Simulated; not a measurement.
# Ge6Ce2, r2SCAN: a self-consistent calculation at fixed positions

Program: an electronic-structure code (development build), plane waves with its own PAW datasets. The cell is a crystal's, with a point defect. It was generated, and needn't be a real material.

## Input

Lengths are in Å, energies in eV and positions fractional. Keys for the starting density, mixing and convergence are left out.

```yaml
crystal:
  lattice:
    - [-4.002352, 0.050594, 0.043193]
    - [0.052327, -4.112975, 0.015309]
    - [-0.140308, 2.017371, 10.35971]
  atoms:
    - { symbol: Ge, position: [0.499764, 0.118291, 0.258144] }
    - { symbol: Ge, position: [0.44159, 0.514478, 0.09476] }
    - { symbol: Ge, position: [0.986216, 0.31647, 0.583463] }
    - { symbol: Ge, position: [0.519986, 0.935317, 0.783091] }
    - { symbol: Ce, position: [0.976077, 0.012677, 0.010798], spin: 1.0 }
    - { symbol: Ge, position: [0.999413, 0.384088, 0.769047] }
    - { symbol: Ce, position: [0.007053, 0.701346, 0.352181], spin: -1.0 }
    - { symbol: Ge, position: [0.496752, 0.811773, 0.559853] }
kpoints:
  mp_grid: { grid: [5, 5, 2], shift: [0.0, 0.0, 0.0] }
magnetization:
  spin_polarized: true
scf:
  occupations: { method: fermi_dirac }
hamiltonian:
  pseudopotentials: { kind: paw }
  xc: r2scan
basis:
  ecutwfc: 500
```

## Result

- Free energy: -38997.8027 eV per cell, -4874.7253 eV per atom (its zero depends on the PAW datasets)
- Energy extrapolated to zero smearing: -38997.6906 eV per cell
- Valence electrons: 108
- k-points at the start of the run: 26
- Spin: collinear
- Total spin moment of the cell: about 0.0 μB

Electrons near each atom are the smooth valence density's integral over a sphere (radii in Å: Ge 1.40, Ce 1.40). The spheres may overlap, only waves up to 11 Å⁻¹ are summed, and the values aren't ionic charges. The spin moments are the program's own, from other spheres that don't overlap.

| Atom | Electrons | Spin moment, μB |
|---|---|---|
| Ge 1 | 13.04 | 0.01 |
| Ge 2 | 13.06 | -0.01 |
| Ge 3 | 13.44 | 0.00 |
| Ge 4 | 12.96 | 0.00 |
| Ce 5 | 9.40 | 0.74 |
| Ge 6 | 13.47 | 0.00 |
| Ce 7 | 9.40 | -0.70 |
| Ge 8 | 13.01 | -0.01 |

Long-wave Fourier components of the smooth valence density, as the integral over the cell of the density times exp(-iG·r), in electrons:

| h k l | d, Å | Re | Im |
|---|---|---|---|
| 0 0 1 | 10.365 | -4.97 | 7.71 |
| 0 0 2 | 5.183 | -9.52 | -14.0 |
| 0 1 0 | 4.039 | 3.41 | -3.56 |
| 0 1 -1 | 4.027 | -3.15 | -4.15 |
| 1 0 0 | 4.001 | -8.05 | -1.16 |
| 1 0 1 | 3.760 | -9.78 | 10.4 |
| 1 0 -1 | 3.705 | -1.50 | -15.2 |
| 0 1 1 | 3.546 | 0.60 | -3.31 |
| 0 1 -2 | 3.521 | -0.51 | -0.39 |
| 0 0 3 | 3.455 | -4.13 | -1.37 |
| 1 0 2 | 3.201 | 4.06 | 6.89 |
| 1 0 -2 | 3.134 | 9.72 | -9.49 |
| 0 1 2 | 2.931 | -10.5 | 20.7 |
| 0 1 -3 | 2.908 | -4.50 | -16.3 |

This state isn't known to be the ground state. An open f shell has many self-consistent states, and a run often ends in a higher one.
